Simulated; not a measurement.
# Zr4C2Se2Li6, a composed functional: a self-consistent calculation at fixed positions

Program: an electronic-structure code (development build), plane waves with its own PAW datasets. The cell is a stack of two films. It was generated, and needn't be a real material.

## Input

Lengths are in Å, energies in eV and positions fractional. Keys for the starting density, mixing and convergence are left out.

```yaml
crystal:
  lattice:
    - [3.354461, 0.017856, -0.036994]
    - [1.692691, 2.863044, -0.010997]
    - [-0.319389, 0.074766, 28.451103]
  atoms:
    - { symbol: Zr, position: [0.791798, 0.41434, 0.207781] }
    - { symbol: Zr, position: [0.15217, 0.719306, 0.45334] }
    - { symbol: Zr, position: [0.774755, 0.410485, 0.355557] }
    - { symbol: Zr, position: [0.109967, 0.714833, 0.109978] }
    - { symbol: C, position: [0.442784, 0.061145, 0.161416] }
    - { symbol: C, position: [0.478084, 0.083653, 0.401639] }
    - { symbol: Se, position: [0.126892, 0.722051, 0.281775] }
    - { symbol: Se, position: [0.812809, 0.378226, 0.037961] }
    - { symbol: Li, position: [0.729808, 0.131735, 0.548287] }
    - { symbol: Li, position: [0.400385, 0.801331, 0.783349] }
    - { symbol: Li, position: [0.719624, 0.150001, 0.702562] }
    - { symbol: Li, position: [0.384393, 0.80966, 0.942647] }
    - { symbol: Li, position: [0.390817, 0.810285, 0.624861] }
    - { symbol: Li, position: [0.051491, 0.477391, 0.86113] }
kpoints:
  mp_grid: { grid: [6, 6, 1], shift: [0.0, 0.5, 0.5] }
magnetization:
  spin_polarized: false
scf:
  occupations: { method: fermi_dirac }
  lower_state_search: "off"
hamiltonian:
  pseudopotentials: { kind: paw }
  xc:
    exchange: { pbe: { weight: 1.0, kappa: 0.514, mu: 0.2429 } }
    correlation: lyp
basis:
  ecutwfc: 420
```

## Result

- Free energy: -29434.7529 eV per cell, -2102.4824 eV per atom (its zero depends on the PAW datasets)
- Energy extrapolated to zero smearing: -29434.6419 eV per cell
- Valence electrons: 106
- k-points at the start of the run: 18
- Spin: not polarised

Electrons near each atom are the smooth valence density's integral over a sphere (radii in Å: Zr 1.40, C 1.06, Se 1.40, Li 1.40). The spheres may overlap, only waves up to 11 Å⁻¹ are summed, and the values aren't ionic charges.

| Atom | Electrons |
|---|---|
| Zr 1 | 10.18 |
| Zr 2 | 10.01 |
| Zr 3 | 10.18 |
| Zr 4 | 10.10 |
| C 5 | 3.84 |
| C 6 | 3.82 |
| Se 7 | 15.28 |
| Se 8 | 15.04 |
| Li 9 | 2.52 |
| Li 10 | 2.47 |
| Li 11 | 2.47 |
| Li 12 | 2.38 |
| Li 13 | 2.48 |
| Li 14 | 2.47 |

Long-wave Fourier components of the smooth valence density, as its integral over the cell times exp(-iG·r), in electrons:

| h k l | d, Å | Re | Im |
|---|---|---|---|
| 0 0 1 | 28.445 | 4.25 | -44.8 |
| 0 0 2 | 14.223 | -2.89 | -0.76 |
| 0 0 3 | 9.482 | 6.96 | -12.4 |
| 0 0 4 | 7.111 | 2.90 | -7.86 |
| 0 0 5 | 5.689 | -1.16 | -15.1 |
| 0 0 6 | 4.741 | -3.77 | -1.45 |
| 0 0 7 | 4.064 | 3.66 | -10.0 |
| 0 0 8 | 3.556 | -5.46 | -7.73 |
| 0 0 9 | 3.161 | -4.23 | -8.52 |
| 1 1 0 | 2.905 | 18.0 | -3.96 |
| 1 1 -1 | 2.895 | -5.13 | -3.95 |
| 1 1 1 | 2.885 | 1.42 | -20.9 |
| 1 0 0 | 2.878 | 13.9 | 3.61 |
| 1 0 -1 | 2.870 | 3.73 | 20.0 |

This state isn't known to be the ground state.
